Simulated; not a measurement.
# IrF6BaAs, r2SCAN: a self-consistent calculation at fixed positions

Program: an electronic-structure code (development build), plane waves with its own PAW datasets. The cell is a crystal's, with a point defect. It was generated, and needn't be a real material.

## Input

Lengths are in Å, energies in eV and positions fractional. Keys for the starting density, mixing and convergence are left out.

```yaml
crystal:
  lattice:
    - [3.898643, 2.330277, 2.493539]
    - [-3.884987, 2.294714, 2.504014]
    - [-0.02397, -4.529529, 2.41482]
  atoms:
    - { symbol: Ir, position: [0.997607, 0.997916, 0.996078] }
    - { symbol: F, position: [0.234342, 0.328895, 0.927887] }
    - { symbol: F, position: [0.938467, 0.237557, 0.32152] }
    - { symbol: F, position: [0.320741, 0.925724, 0.230295] }
    - { symbol: F, position: [0.764156, 0.670104, 0.080027] }
    - { symbol: F, position: [0.068244, 0.757408, 0.669511] }
    - { symbol: F, position: [0.669454, 0.059221, 0.770631] }
    - { symbol: Ba, position: [0.50015, 0.497075, 0.496725] }
    - { symbol: As, position: [0.89564, 0.001439, 0.466714] }
kpoints:
  mp_grid: { grid: [4, 4, 4], shift: [0.5, 0.5, 0.5] }
magnetization:
  spin_polarized: false
scf:
  occupations: { method: methfessel_paxton, width: 0.0105 }
  lower_state_search: "off"
hamiltonian:
  pseudopotentials: { kind: paw }
  xc: r2scan
total_charge: 2
basis:
  ecutwfc: 500
```

## Result

- Free energy: -27651.0983 eV per cell, -3072.3443 eV per atom (its zero depends on the PAW datasets)
- Energy extrapolated to zero smearing: -27651.0983 eV per cell
- Valence electrons: 82
- k-points at the start of the run: 32
- Spin: not polarised

Electrons near each atom are the smooth valence density's integral over a sphere (radii in Å: Ir 1.40, F 0.96, Ba 1.40, As 1.40). The spheres may overlap, only waves up to 11 Å⁻¹ are summed, and the values aren't ionic charges.

| Atom | Electrons |
|---|---|
| Ir 1 | 16.05 |
| F 2 | 6.62 |
| F 3 | 7.00 |
| F 4 | 6.67 |
| F 5 | 6.64 |
| F 6 | 6.71 |
| F 7 | 6.70 |
| Ba 8 | 7.19 |
| As 9 | 15.35 |

Long-wave Fourier components of the smooth valence density, as its integral over the cell times exp(-iG·r), in electrons:

| h k l | d, Å | Re | Im |
|---|---|---|---|
| 1 0 0 | 5.032 | 23.8 | 7.20 |
| 0 1 0 | 5.023 | 25.8 | 0.70 |
| 0 0 1 | 4.964 | 2.56 | -2.74 |
| 1 0 -1 | 3.950 | 3.05 | -4.56 |
| 0 1 -1 | 3.919 | 2.50 | 1.59 |
| 1 -1 0 | 3.892 | 22.3 | 7.06 |
| 1 1 0 | 3.293 | 16.7 | 6.58 |
| 0 1 1 | 3.239 | -0.29 | -1.84 |
| 1 0 1 | 3.227 | 2.33 | -7.71 |
| 1 1 -1 | 3.135 | 7.57 | -3.89 |
| 1 -1 -1 | 3.076 | 6.80 | -3.66 |
| 1 -1 1 | 3.050 | 8.04 | -7.35 |
| 2 0 0 | 2.516 | 4.08 | 8.11 |
| 0 2 0 | 2.511 | 10.8 | 0.53 |

This state isn't known to be the ground state.
